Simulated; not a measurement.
# PdS, r2SCAN +U with spin-orbit coupling: a self-consistent calculation at fixed positions

Program: an electronic-structure code (development build), plane waves with its own PAW datasets. The cell is a known structure type with other elements put in, at an estimated volume. It was generated, and needn't be a real material.

## Input

Lengths are in Å, energies in eV and positions fractional. Keys for the starting density, mixing and convergence are left out.

```yaml
crystal:
  lattice:
    - [0.0, 2.59835032, 2.59835032]
    - [2.59835032, 0.0, 2.59835032]
    - [2.59835032, 2.59835032, 0.0]
  atoms:
    - { symbol: Pd, position: [0.0, 0.0, 0.0] }
    - { symbol: S, position: [0.5, 0.5, 0.5] }
kpoints:
  mp_grid: { grid: [6, 6, 6], shift: [0.0, 0.0, 0.0] }
magnetization:
  noncollinear: true
  spin_orbit: true
scf:
  occupations: { method: fermi_dirac, width: 0.0617 }
hamiltonian:
  pseudopotentials: { kind: paw_fr }
  xc: r2scan
  hubbard:
    projectors: all-electron-ortho-atomic
    sites: [{ species: Pd, l: d, u_eff: 2.43 }]
basis:
  ecutwfc: 500
```

## Result

- Free energy: -7883.4778 eV per cell, -3941.7389 eV per atom (its zero depends on the PAW datasets)
- Energy extrapolated to zero smearing: -7883.4702 eV per cell
- Valence electrons: 24
- k-points at the start of the run: 16
- Spin: spinor wavefunctions, with every site's spin moment under 0.01 μB

Electrons near each atom are the smooth valence density's integral over a sphere (radii in Å: Pd 1.40, S 1.32). The spheres may overlap, only waves up to 11 Å⁻¹ are summed, and the values aren't ionic charges.

| Atom | Electrons |
|---|---|
| Pd 1 | 17.18 |
| S 2 | 5.23 |

Eigenvalues of the Hubbard occupation matrices (spin and orbital together):

- Pd 1 4d: 0.80 0.80 0.80 0.80 0.99 0.99 0.99 0.99 0.99 0.99

Long-wave Fourier components of the smooth valence density, as the integral over the cell of the density times exp(-iG·r), in electrons:

| h k l | d, Å | Re | Im |
|---|---|---|---|
| 0 0 1 | 3.000 | 9.09 | 0.00 |
| 0 1 0 | 3.000 | 9.09 | 0.00 |
| 1 0 0 | 3.000 | 9.09 | 0.00 |
| 1 1 1 | 3.000 | 9.09 | 0.00 |
| 0 1 1 | 2.598 | 12.1 | 0.00 |
| 1 0 1 | 2.598 | 12.1 | 0.00 |
| 1 1 0 | 2.598 | 12.1 | 0.00 |
| 0 1 -1 | 1.837 | 6.97 | 0.00 |
| 1 0 -1 | 1.837 | 6.97 | 0.00 |
| 1 1 2 | 1.837 | 6.97 | 0.00 |
| 1 2 1 | 1.837 | 6.97 | 0.00 |
| 1 -1 0 | 1.837 | 6.97 | 0.00 |
| 2 1 1 | 1.837 | 6.97 | 0.00 |
| 0 1 2 | 1.567 | 4.65 | 0.00 |

This state isn't known to be the ground state.
